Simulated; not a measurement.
# Fe2Rb2S4, r2SCAN: a self-consistent calculation at fixed positions

Program: an electronic-structure code (development build), plane waves with its own PAW datasets. The cell matches entry 1008342 of the Crystallography Open Database, at 0.982 times its volume per atom.

## Input

Lengths are in Å, energies in eV and positions fractional. Keys for the starting density, mixing and convergence are left out.

```yaml
crystal:
  lattice:
    - [3.57220514, 5.77346662, 0.0]
    - [3.57220514, -5.77346662, 0.0]
    - [2.04082281, 0.0, -5.00089837]
  atoms:
    - { symbol: Fe, position: [0.0, 0.0, 0.75] }
    - { symbol: Fe, position: [0.0, 0.0, 0.25] }
    - { symbol: Rb, position: [0.354, 0.646, 0.75] }
    - { symbol: Rb, position: [0.646, 0.354, 0.25] }
    - { symbol: S, position: [0.299, 0.079, 0.93] }
    - { symbol: S, position: [0.921, 0.701, 0.57] }
    - { symbol: S, position: [0.701, 0.921, 0.07] }
    - { symbol: S, position: [0.079, 0.299, 0.43] }
kpoints:
  mp_grid: { grid: [3, 3, 4], shift: [0.0, 0.0, 0.5] }
magnetization:
  spin_polarized: true
scf:
  occupations: { method: fermi_dirac }
hamiltonian:
  pseudopotentials: { kind: paw }
  xc: r2scan
total_charge: 1
basis:
  ecutwfc: 500
```

## Result

- Free energy: -19164.1647 eV per cell, -2395.5206 eV per atom (its zero depends on the PAW datasets)
- Energy extrapolated to zero smearing: -19164.0949 eV per cell
- Valence electrons: 73
- k-points at the start of the run: 18 (the crystal's symmetry wasn't imposed)
- Spin: collinear
- Total spin moment of the cell: about 0.0 μB

Electrons near each atom are the smooth valence density's integral over a sphere (radii in Å: Fe 1.40, Rb 1.40, S 1.32). The spheres may overlap, only waves up to 11 Å⁻¹ are summed, and the values aren't ionic charges. The spin moments are the program's own, from other spheres that don't overlap.

| Atom | Electrons | Spin moment, μB |
|---|---|---|
| Fe 1 | 15.82 | -3.05 |
| Fe 2 | 15.82 | 3.05 |
| Rb 3 | 7.44 | 0.00 |
| Rb 4 | 7.44 | 0.00 |
| S 5 | 5.32 | 0.01 |
| S 6 | 5.32 | 0.01 |
| S 7 | 5.32 | -0.01 |
| S 8 | 5.32 | -0.01 |

Long-wave Fourier components of the smooth valence density, as its integral over the cell times exp(-iG·r), in electrons:

| h k l | d, Å | Re | Im |
|---|---|---|---|
| 1 -1 0 | 5.774 | 28.6 | 0.00 |
| 0 1 0 | 5.740 | 25.6 | 0.00 |
| 1 0 0 | 5.740 | 25.6 | 0.00 |
| 0 1 1 | 4.588 | -2.36 | 0.00 |
| 1 0 1 | 4.588 | 2.36 | 0.00 |
| 1 -1 1 | 3.780 | -4.34 | 0.00 |
| 1 -1 -1 | 3.780 | 4.34 | 0.00 |
| 1 -2 0 | 3.327 | 30.2 | 0.00 |
| 2 -1 0 | 3.327 | 30.2 | 0.00 |
| 1 1 0 | 3.307 | 24.5 | 0.00 |
| 0 1 -1 | 3.276 | 15.0 | 0.00 |
| 1 0 -1 | 3.276 | -15.0 | 0.00 |
| 1 -2 -1 | 3.050 | 3.21 | 0.00 |
| 2 -1 1 | 3.050 | -3.21 | 0.00 |

This state isn't known to be the ground state.
